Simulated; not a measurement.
# Ru2Co8Mg2, PBE: a self-consistent calculation at fixed positions

Program: an electronic-structure code (development build), plane waves with its own PAW datasets. The cell is a known structure type with other elements put in, at an estimated volume. It was generated, and needn't be a real material.

## Input

Lengths are in Å, energies in eV and positions fractional. Keys for the starting density, mixing and convergence are left out.

```yaml
crystal:
  lattice:
    - [0.0, 5.559739, 0.0]
    - [5.559739, 0.0, 0.0]
    - [2.779869, 2.779869, -4.606747]
  atoms:
    - { symbol: Ru, position: [0.25, 0.25, 0.5], spin: 2.0 }
    - { symbol: Ru, position: [0.75, 0.75, 0.5], spin: 2.0 }
    - { symbol: Co, position: [0.70555, 0.51527, 0.27918], spin: 3.0 }
    - { symbol: Co, position: [0.51527, 0.01527, 0.27918], spin: 3.0 }
    - { symbol: Co, position: [0.01527, 0.20555, 0.27918], spin: 3.0 }
    - { symbol: Co, position: [0.20555, 0.70555, 0.27918], spin: 3.0 }
    - { symbol: Co, position: [0.79445, 0.29445, 0.72082], spin: 3.0 }
    - { symbol: Co, position: [0.98473, 0.79445, 0.72082], spin: 3.0 }
    - { symbol: Co, position: [0.48473, 0.98473, 0.72082], spin: 3.0 }
    - { symbol: Co, position: [0.29445, 0.48473, 0.72082], spin: 3.0 }
    - { symbol: Mg, position: [0.0, 0.0, 0.0] }
    - { symbol: Mg, position: [0.5, 0.5, 0.0] }
kpoints:
  mp_grid: { grid: [4, 4, 4], shift: [0.0, 0.0, 0.5] }
magnetization:
  spin_polarized: true
scf:
  occupations: { method: fermi_dirac }
hamiltonian:
  pseudopotentials: { kind: paw }
  xc: pbe
basis:
  ecutwfc: 420
```

## Result

- Free energy: -56605.3966 eV per cell, -4717.1164 eV per atom (its zero depends on the PAW datasets)
- Energy extrapolated to zero smearing: -56605.1522 eV per cell
- Valence electrons: 188
- k-points at the start of the run: 11
- Spin: collinear
- Total spin moment of the cell: about 7.8 μB

Electrons near each atom are the smooth valence density's integral over a sphere (radii in Å: Ru 1.40, Co 1.39, Mg 1.40). The spheres may overlap, only waves up to 11 Å⁻¹ are summed, and the values aren't ionic charges. The spin moments are the program's own, from other spheres that don't overlap.

| Atom | Electrons | Spin moment, μB |
|---|---|---|
| Ru 1 | 16.00 | 0.22 |
| Ru 2 | 16.00 | 0.22 |
| Co 3 | 17.04 | 0.97 |
| Co 4 | 17.04 | 0.97 |
| Co 5 | 17.04 | 0.97 |
| Co 6 | 17.04 | 0.97 |
| Co 7 | 17.04 | 0.97 |
| Co 8 | 17.04 | 0.97 |
| Co 9 | 17.04 | 0.97 |
| Co 10 | 17.04 | 0.97 |
| Mg 11 | 10.14 | -0.02 |
| Mg 12 | 10.14 | -0.02 |

Long-wave Fourier components of the smooth valence density, as its integral over the cell times exp(-iG·r), in electrons:

| h k l | d, Å | Re | Im |
|---|---|---|---|
| 0 0 1 | 4.607 | -30.2 | 0.00 |
| 1 -1 0 | 3.931 | 3.85 | 0.00 |
| 1 1 1 | 3.931 | 3.85 | 0.00 |
| 1 1 2 | 2.990 | 0.84 | 0.00 |
| 1 -1 1 | 2.990 | 0.84 | 0.00 |
| 1 -1 -1 | 2.990 | 0.84 | 0.00 |
| 1 1 0 | 2.990 | 0.84 | 0.00 |
| 0 2 1 | 2.780 | -3.72 | 0.00 |
| 2 0 1 | 2.780 | -3.72 | 0.00 |
| 1 2 2 | 2.401 | 43.3 | 0.00 |
| 2 1 2 | 2.401 | -43.3 | 0.00 |
| 1 2 1 | 2.401 | 43.3 | 0.00 |
| 1 -2 0 | 2.401 | -43.3 | 0.00 |
| 1 -2 -1 | 2.401 | -43.3 | 0.00 |

This state isn't known to be the ground state.
